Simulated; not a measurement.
# Sb4O6, r2SCAN: a self-consistent calculation at fixed positions

Program: an electronic-structure code (development build), plane waves with its own PAW datasets. The cell is a known structure type with other elements put in, at an estimated volume. It was generated, and needn't be a real material.

## Input

Lengths are in Å, energies in eV and positions fractional. Keys for the starting density, mixing and convergence are left out.

```yaml
crystal:
  lattice:
    - [2.795839, 4.842532, 0.0]
    - [-2.795839, 4.842532, 0.0]
    - [-2.795839, 1.614173, 5.143115]
  atoms:
    - { symbol: Sb, position: [0.3461, 0.3078, 0.0383] }
    - { symbol: Sb, position: [0.1539, 0.6922, 0.4617] }
    - { symbol: Sb, position: [0.6539, 0.6922, 0.9617] }
    - { symbol: Sb, position: [0.8461, 0.3078, 0.5383] }
    - { symbol: O, position: [0.5644, 0.1856, 0.75] }
    - { symbol: O, position: [0.25, 0.8144, 0.75] }
    - { symbol: O, position: [0.9356, 0.5, 0.75] }
    - { symbol: O, position: [0.4356, 0.8144, 0.25] }
    - { symbol: O, position: [0.75, 0.1856, 0.25] }
    - { symbol: O, position: [0.0644, 0.5, 0.25] }
kpoints:
  mp_grid: { grid: [4, 5, 4], shift: [0.5, 0.5, 0.0] }
magnetization:
  spin_polarized: false
scf:
  occupations: { method: fermi_dirac }
  lower_state_search: "off"
hamiltonian:
  pseudopotentials: { kind: paw }
  xc: r2scan
basis:
  ecutwfc: 500
```

## Result

- Free energy: -29399.9633 eV per cell, -2939.9963 eV per atom (its zero depends on the PAW datasets)
- Energy extrapolated to zero smearing: -29399.9529 eV per cell
- Valence electrons: 96
- k-points at the start of the run: 40
- Spin: not polarised

Electrons near each atom are the smooth valence density's integral over a sphere (radii in Å: Sb 1.40, O 0.95). The spheres may overlap, only waves up to 11 Å⁻¹ are summed, and the values aren't ionic charges.

| Atom | Electrons |
|---|---|
| Sb 1 | 13.09 |
| Sb 2 | 13.09 |
| Sb 3 | 13.09 |
| Sb 4 | 13.09 |
| O 5 | 5.71 |
| O 6 | 5.71 |
| O 7 | 5.71 |
| O 8 | 5.71 |
| O 9 | 5.71 |
| O 10 | 5.71 |

Long-wave Fourier components of the smooth valence density, as its integral over the cell times exp(-iG·r), in electrons:

| h k l | d, Å | Re | Im |
|---|---|---|---|
| 0 1 0 | 4.101 | -17.5 | 0.00 |
| 1 0 -1 | 4.101 | -17.5 | 0.00 |
| 1 1 1 | 4.101 | -17.5 | 0.00 |
| 0 1 2 | 3.017 | -24.4 | 0.00 |
| 1 0 1 | 3.017 | -24.4 | 0.00 |
| 1 1 -1 | 3.017 | -24.4 | 0.00 |
| 1 -1 -1 | 2.796 | 20.6 | 0.00 |
| 2 1 0 | 2.796 | 20.6 | 0.00 |
| 1 2 1 | 2.796 | 20.6 | 0.00 |
| 0 0 2 | 2.572 | 3.39 | 0.00 |
| 1 -1 0 | 2.456 | -19.8 | 0.00 |
| 1 -1 -2 | 2.456 | 19.8 | 0.00 |
| 2 1 -1 | 2.456 | -19.8 | 0.00 |
| 1 2 0 | 2.456 | 19.8 | 0.00 |

This state isn't known to be the ground state.
